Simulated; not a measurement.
# YTaBa2O6, Hartree-Fock: a self-consistent calculation at fixed positions

Program: an electronic-structure code (development build), plane waves with its own PAW datasets. The cell matches entry 7117503 of the Crystallography Open Database, at 1.038 times its volume per atom.

## Input

Lengths are in Å, energies in eV and positions fractional. Keys for the starting density, mixing and convergence are left out.

```yaml
crystal:
  lattice:
    - [0.0, 4.266314, 4.266314]
    - [4.266314, 0.0, 4.266314]
    - [4.266314, 4.266314, 0.0]
  atoms:
    - { symbol: "Y", position: [0.0, 0.0, 0.0] }
    - { symbol: Ta, position: [0.5, 0.5, 0.5] }
    - { symbol: Ba, position: [0.25, 0.25, 0.25] }
    - { symbol: Ba, position: [0.75, 0.75, 0.75] }
    - { symbol: O, position: [0.74, 0.26, 0.26] }
    - { symbol: O, position: [0.26, 0.74, 0.26] }
    - { symbol: O, position: [0.26, 0.74, 0.74] }
    - { symbol: O, position: [0.74, 0.26, 0.74] }
    - { symbol: O, position: [0.26, 0.26, 0.74] }
    - { symbol: O, position: [0.74, 0.74, 0.26] }
kpoints:
  mp_grid: { grid: [2, 2, 2], shift: [0, 0, 0] }
magnetization:
  spin_polarized: false
scf:
  occupations: { method: fermi_dirac }
hamiltonian:
  pseudopotentials: { kind: paw }
  xc: hf
basis:
  ecutwfc: 420
```

## Result

The hybrid ran on the mesh above. Its free energy and density were then corrected to a 4×4×4 mesh, by adding the change that a PBE run showed between the two meshes.

- Free energy: -28750.7716 eV per cell, -2875.0772 eV per atom (its zero depends on the PAW datasets)
- Valence electrons: 80
- k-points at the start of the run: 3
- Spin: not polarised

Electrons near each atom are the smooth valence density's integral over a sphere (radii in Å: Y 1.40, Ta 1.40, Ba 1.40, O 0.95). The spheres may overlap, only waves up to 11 Å⁻¹ are summed, and the values aren't ionic charges.

| Atom | Electrons |
|---|---|
| Y 1 | 9.02 |
| Ta 2 | 11.17 |
| Ba 3 | 7.28 |
| Ba 4 | 7.28 |
| O 5 | 5.85 |
| O 6 | 5.85 |
| O 7 | 5.85 |
| O 8 | 5.85 |
| O 9 | 5.85 |
| O 10 | 5.85 |

Long-wave Fourier components of the smooth valence density, as its integral over the cell times exp(-iG·r), in electrons:

| h k l | d, Å | Re | Im |
|---|---|---|---|
| 0 0 1 | 4.926 | -3.60 | 0.00 |
| 0 1 0 | 4.926 | -3.60 | 0.00 |
| 1 0 0 | 4.926 | -3.60 | 0.00 |
| 1 1 1 | 4.926 | -3.60 | 0.00 |
| 0 1 1 | 4.266 | 15.5 | 0.00 |
| 1 0 1 | 4.266 | 15.5 | 0.00 |
| 1 1 0 | 4.266 | 15.5 | 0.00 |
| 1 2 1 | 3.017 | 9.10 | 0.00 |
| 2 1 1 | 3.017 | 9.10 | 0.00 |
| 0 1 -1 | 3.017 | 9.10 | 0.00 |
| 1 0 -1 | 3.017 | 9.10 | 0.00 |
| 1 1 2 | 3.017 | 9.10 | 0.00 |
| 1 -1 0 | 3.017 | 9.10 | 0.00 |
| 0 1 2 | 2.573 | -0.26 | 0.00 |

This state isn't known to be the ground state.
